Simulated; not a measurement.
# Pb15Y5, PBE: a self-consistent calculation at fixed positions

Program: an electronic-structure code (development build), plane waves with its own PAW datasets. The cell is a slab in vacuum. It was generated, and needn't be a real material.

## Input

Lengths are in Å, energies in eV and positions fractional. Keys for the starting density, mixing and convergence are left out.

```yaml
crystal:
  lattice:
    - [4.766777, 0.0, 0.0]
    - [-0.001772, 4.767061, 0.0]
    - [0.0, 0.0, 35.633895]
  atoms:
    - { symbol: Pb, position: [0.569602, 0.464659, 0.104733] }
    - { symbol: Pb, position: [0.488407, 0.497948, 0.234416] }
    - { symbol: Pb, position: [0.494158, 0.530752, 0.373323] }
    - { symbol: Pb, position: [0.443177, 0.464119, 0.496861] }
    - { symbol: Pb, position: [0.531135, 0.463954, 0.634654] }
    - { symbol: Pb, position: [0.988541, 0.515352, 0.032422] }
    - { symbol: Pb, position: [0.97263, 0.526878, 0.17595] }
    - { symbol: Pb, position: [0.03813, 0.519351, 0.297235] }
    - { symbol: Pb, position: [0.006775, 0.508836, 0.438343] }
    - { symbol: Pb, position: [0.985477, 0.590767, 0.574628] }
    - { symbol: Pb, position: [0.55285, 0.975657, 0.030351] }
    - { symbol: Pb, position: [0.458692, 0.959797, 0.167651] }
    - { symbol: Pb, position: [0.502207, 0.959686, 0.304607] }
    - { symbol: Pb, position: [0.528936, 0.01402, 0.441351] }
    - { symbol: Pb, position: [0.522471, 0.078305, 0.565504] }
    - { symbol: "Y", position: [0.996114, 0.070239, 0.103767] }
    - { symbol: "Y", position: [0.956322, 0.03025, 0.229301] }
    - { symbol: "Y", position: [0.990191, 0.973536, 0.367465] }
    - { symbol: "Y", position: [0.9785, 0.983641, 0.499219] }
    - { symbol: "Y", position: [0.991038, 0.996132, 0.635826] }
kpoints:
  mp_grid: { grid: [4, 4, 1], shift: [0.5, 0.5, 0.0] }
magnetization:
  spin_polarized: false
scf:
  occupations: { method: gaussian, width: 0.0789 }
  lower_state_search: "off"
hamiltonian:
  pseudopotentials: { kind: paw }
  xc: pbe
basis:
  ecutwfc: 420
```

## Result

- Free energy: -197840.2870 eV per cell, -9892.0143 eV per atom (its zero depends on the PAW datasets)
- Energy extrapolated to zero smearing: -197840.2639 eV per cell
- Valence electrons: 265
- k-points at the start of the run: 8
- Spin: not polarised

Electrons near each atom are the smooth valence density's integral over a sphere (radii in Å: Pb 1.40, Y 1.40). The spheres may overlap, only waves up to 11 Å⁻¹ are summed, and the values aren't ionic charges.

| Atom | Electrons |
|---|---|
| Pb 1 | 12.14 |
| Pb 2 | 12.14 |
| Pb 3 | 12.10 |
| Pb 4 | 12.18 |
| Pb 5 | 12.11 |
| Pb 6 | 12.00 |
| Pb 7 | 12.19 |
| Pb 8 | 12.10 |
| Pb 9 | 12.16 |
| Pb 10 | 12.13 |
| Pb 11 | 11.98 |
| Pb 12 | 12.14 |
| Pb 13 | 12.10 |
| Pb 14 | 12.17 |
| Pb 15 | 12.11 |
| Y 16 | 8.90 |
| Y 17 | 8.91 |
| Y 18 | 8.83 |
| Y 19 | 8.92 |
| Y 20 | 8.81 |

Long-wave Fourier components of the smooth valence density, as its integral over the cell times exp(-iG·r), in electrons:

| h k l | d, Å | Re | Im |
|---|---|---|---|
| 0 0 1 | 35.634 | -55.3 | -94.4 |
| 0 0 2 | 17.817 | 28.0 | -47.5 |
| 0 0 3 | 11.878 | -3.36 | 2.06 |
| 0 0 4 | 8.909 | -8.86 | -15.6 |
| 0 0 5 | 7.127 | 18.0 | -23.6 |
| 0 0 6 | 5.939 | 5.01 | 5.07 |
| 0 0 7 | 5.091 | -0.17 | -29.8 |
| 0 1 0 | 4.767 | -14.6 | 3.64 |
| 1 0 0 | 4.767 | -12.2 | 10.9 |
| 0 1 1 | 4.725 | 9.63 | 5.03 |
| 0 1 -1 | 4.725 | -3.13 | -6.58 |
| 1 0 1 | 4.725 | 5.28 | 9.44 |
| 1 0 -1 | 4.725 | 6.03 | 1.56 |
| 0 1 2 | 4.605 | -5.13 | -1.23 |

This state isn't known to be the ground state.
